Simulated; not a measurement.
# BrSmBi2O4, r2SCAN: a self-consistent calculation at fixed positions

Program: an electronic-structure code (development build), plane waves with its own PAW datasets. The cell is strained, with displaced atoms. It was generated, and needn't be a real material.

## Input

Lengths are in Å, energies in eV and positions fractional. Keys for the starting density, mixing and convergence are left out.

```yaml
crystal:
  lattice:
    - [3.966053, 0.021369, 0.010417]
    - [0.021369, 3.999891, 0.007315]
    - [0.024504, 0.017207, 9.330446]
  atoms:
    - { symbol: Br, position: [0.995326, 0.995987, 0.499229] }
    - { symbol: Sm, position: [0.997469, 0.00217, 0.000789] }
    - { symbol: Bi, position: [0.499351, 0.499038, 0.725863] }
    - { symbol: Bi, position: [0.502418, 0.496984, 0.273164] }
    - { symbol: O, position: [0.50835, 0.007986, 0.847541] }
    - { symbol: O, position: [0.996968, 0.494901, 0.838963] }
    - { symbol: O, position: [0.503161, 0.996366, 0.160797] }
    - { symbol: O, position: [0.990754, 0.493305, 0.158229] }
kpoints:
  mp_grid: { grid: [5, 5, 2], shift: [0.5, 0.5, 0.5] }
magnetization:
  spin_polarized: false
scf:
  occupations: { method: gaussian, width: 0.0146 }
  lower_state_search: standard
hamiltonian:
  pseudopotentials: { kind: paw }
  xc: r2scan
basis:
  ecutwfc: 500
```

## Result

- Free energy: -38148.1893 eV per cell, -4768.5237 eV per atom (its zero depends on the PAW datasets)
- Energy extrapolated to zero smearing: -38148.1861 eV per cell
- Valence electrons: 77
- k-points at the start of the run: 25
- Spin: not polarised

Electrons near each atom are the smooth valence density's integral over a sphere (radii in Å: Br 1.40, Sm 1.40, Bi 1.40, O 0.95). The spheres may overlap, only waves up to 11 Å⁻¹ are summed, and the values aren't ionic charges.

| Atom | Electrons |
|---|---|
| Br 1 | 6.09 |
| Sm 2 | 13.57 |
| Bi 3 | 12.63 |
| Bi 4 | 12.65 |
| O 5 | 5.68 |
| O 6 | 5.69 |
| O 7 | 5.69 |
| O 8 | 5.69 |

Long-wave Fourier components of the smooth valence density, as its integral over the cell times exp(-iG·r), in electrons:

| h k l | d, Å | Re | Im |
|---|---|---|---|
| 0 0 1 | 9.330 | 17.0 | -0.23 |
| 0 0 2 | 4.665 | -13.0 | -0.05 |
| 0 1 0 | 4.000 | -4.63 | -0.81 |
| 1 0 0 | 3.966 | -4.61 | 1.18 |
| 0 1 1 | 3.681 | 9.52 | -0.76 |
| 0 1 -1 | 3.671 | 9.23 | -0.23 |
| 1 0 1 | 3.657 | 9.23 | 0.61 |
| 1 0 -1 | 3.643 | 8.81 | 0.30 |
| 0 0 3 | 3.110 | -5.41 | 0.36 |
| 0 1 2 | 3.042 | 27.5 | 0.59 |
| 0 1 -2 | 3.031 | 26.8 | 0.04 |
| 1 0 2 | 3.029 | 26.4 | -0.33 |
| 1 0 -2 | 3.014 | 26.3 | 0.10 |
| 1 1 0 | 2.831 | 7.93 | 0.04 |

This state isn't known to be the ground state.
